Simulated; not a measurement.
# O, r2SCAN: a self-consistent calculation at fixed positions

Program: an electronic-structure code (development build), plane waves with its own PAW datasets. The system is an isolated atom, molecule or cluster in a periodic box.

## Input

Lengths are in Å, energies in eV and positions fractional. Keys for the starting density, mixing and convergence are left out.

```yaml
crystal:
  lattice:
    - [10.565212, 0.0, 0.0]
    - [0.0, 11.760825, 0.0]
    - [0.0, 0.0, 10.76761]
  atoms:
    - { symbol: O, position: [0.396576, 0.364579, 0.086005] }
kpoints:
  mp_grid: { grid: [1, 1, 1], shift: [0.0, 0.0, 0.0] }
magnetization:
  spin_polarized: false
scf:
  occupations: { method: fermi_dirac }
  lower_state_search: "off"
hamiltonian:
  pseudopotentials: { kind: paw }
  xc: r2scan
basis:
  ecutwfc: 500
```

## Result

- Free energy: -560.6442 eV per cell, -560.6442 eV per atom (its zero depends on the PAW datasets)
- Energy extrapolated to zero smearing: -560.4533 eV per cell
- Valence electrons: 6
- k-points at the start of the run: 1
- Spin: not polarised

Electrons near each atom are the smooth valence density's integral over a sphere (radii in Å: O 0.95). The spheres may overlap, only waves up to 11 Å⁻¹ are summed, and the values aren't ionic charges.

| Atom | Electrons |
|---|---|
| O 1 | 5.02 |

Long-wave Fourier components of the smooth valence density, as its integral over the cell times exp(-iG·r), in electrons:

| h k l | d, Å | Re | Im |
|---|---|---|---|
| 0 1 0 | 11.761 | -3.86 | -4.40 |
| 0 0 1 | 10.768 | 4.99 | -3.00 |
| 1 0 0 | 10.565 | -4.63 | -3.52 |
| 0 1 1 | 7.942 | -5.41 | -1.73 |
| 0 1 -1 | 7.942 | -1.01 | -5.59 |
| 1 1 0 | 7.859 | 0.40 | 5.66 |
| 1 -1 0 | 7.859 | 5.56 | -1.13 |
| 1 0 1 | 7.541 | -5.61 | -0.62 |
| 1 0 -1 | 7.541 | -2.10 | -5.24 |
| 1 1 1 | 6.348 | 3.16 | 4.51 |
| 1 1 -1 | 6.348 | -2.49 | 4.91 |
| 1 -1 1 | 6.348 | 4.06 | -3.72 |
| 1 -1 -1 | 6.348 | 5.19 | 1.83 |
| 0 2 0 | 5.880 | -0.71 | 5.38 |

This state isn't known to be the ground state.
